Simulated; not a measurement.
# Ru2Pt6Na2, a composed functional: a self-consistent calculation at fixed positions

Program: an electronic-structure code (development build), plane waves with its own PAW datasets. The cell is a known structure type with other elements put in, at an estimated volume. It was generated, and needn't be a real material.

## Input

Lengths are in Å, energies in eV and positions fractional. Keys for the starting density, mixing and convergence are left out.

```yaml
crystal:
  lattice:
    - [2.854014, 4.943294, 0.0]
    - [-2.854014, 4.943294, 0.0]
    - [0.0, 0.0, 5.66378]
  atoms:
    - { symbol: Ru, position: [0.3333, 0.3334, 0.5] }
    - { symbol: Ru, position: [0.6666, 0.6667, 0.5] }
    - { symbol: Pt, position: [0.5, 0.5, 0.2422] }
    - { symbol: Pt, position: [0.5, 0.0, 0.2422] }
    - { symbol: Pt, position: [0.0, 0.5, 0.2422] }
    - { symbol: Pt, position: [0.0, 0.5, 0.7578] }
    - { symbol: Pt, position: [0.5, 0.0, 0.7578] }
    - { symbol: Pt, position: [0.5, 0.5, 0.7578] }
    - { symbol: Na, position: [0.0, 0.0, 0.0] }
    - { symbol: Na, position: [0.0, 0.0, 0.5] }
kpoints:
  mp_grid: { grid: [4, 4, 3], shift: [0.0, 0.0, 0.0] }
magnetization:
  spin_polarized: false
scf:
  occupations: { method: tetrahedron }
  lower_state_search: "off"
hamiltonian:
  pseudopotentials: { kind: paw }
  xc: { exchange: { pbe: 0.15, b88: 0.85 }, correlation: pbe }
basis:
  ecutwfc: 420
```

## Result

- Free energy: -90092.7822 eV per cell, -9009.2782 eV per atom (its zero depends on the PAW datasets)
- Valence electrons: 158
- k-points at the start of the run: 14
- Spin: not polarised

Electrons near each atom are the smooth valence density's integral over a sphere (radii in Å: Ru 1.40, Pt 1.40, Na 1.40). The spheres may overlap, only waves up to 11 Å⁻¹ are summed, and the values aren't ionic charges.

| Atom | Electrons |
|---|---|
| Ru 1 | 17.34 |
| Ru 2 | 17.34 |
| Pt 3 | 17.60 |
| Pt 4 | 17.61 |
| Pt 5 | 17.61 |
| Pt 6 | 17.61 |
| Pt 7 | 17.61 |
| Pt 8 | 17.60 |
| Na 9 | 8.37 |
| Na 10 | 8.38 |

Long-wave Fourier components of the smooth valence density, as its integral over the cell times exp(-iG·r), in electrons:

| h k l | d, Å | Re | Im |
|---|---|---|---|
| 0 0 1 | 5.664 | -22.8 | 0.00 |
| 0 1 0 | 4.943 | -27.0 | 0.00 |
| 1 0 0 | 4.943 | -27.0 | 0.00 |
| 1 1 0 | 4.943 | -27.0 | 0.00 |
| 0 1 1 | 3.724 | 10.2 | 0.00 |
| 0 1 -1 | 3.724 | 10.2 | 0.00 |
| 1 0 1 | 3.724 | 10.2 | 0.00 |
| 1 0 -1 | 3.724 | 10.2 | 0.00 |
| 1 1 1 | 3.724 | 10.2 | 0.00 |
| 1 1 -1 | 3.724 | 10.2 | 0.00 |
| 1 -1 0 | 2.854 | 10.5 | 0.01 |
| 1 2 0 | 2.854 | 10.5 | -0.01 |
| 2 1 0 | 2.854 | 10.5 | 0.01 |
| 0 0 2 | 2.832 | -30.1 | 0.00 |

This state isn't known to be the ground state.
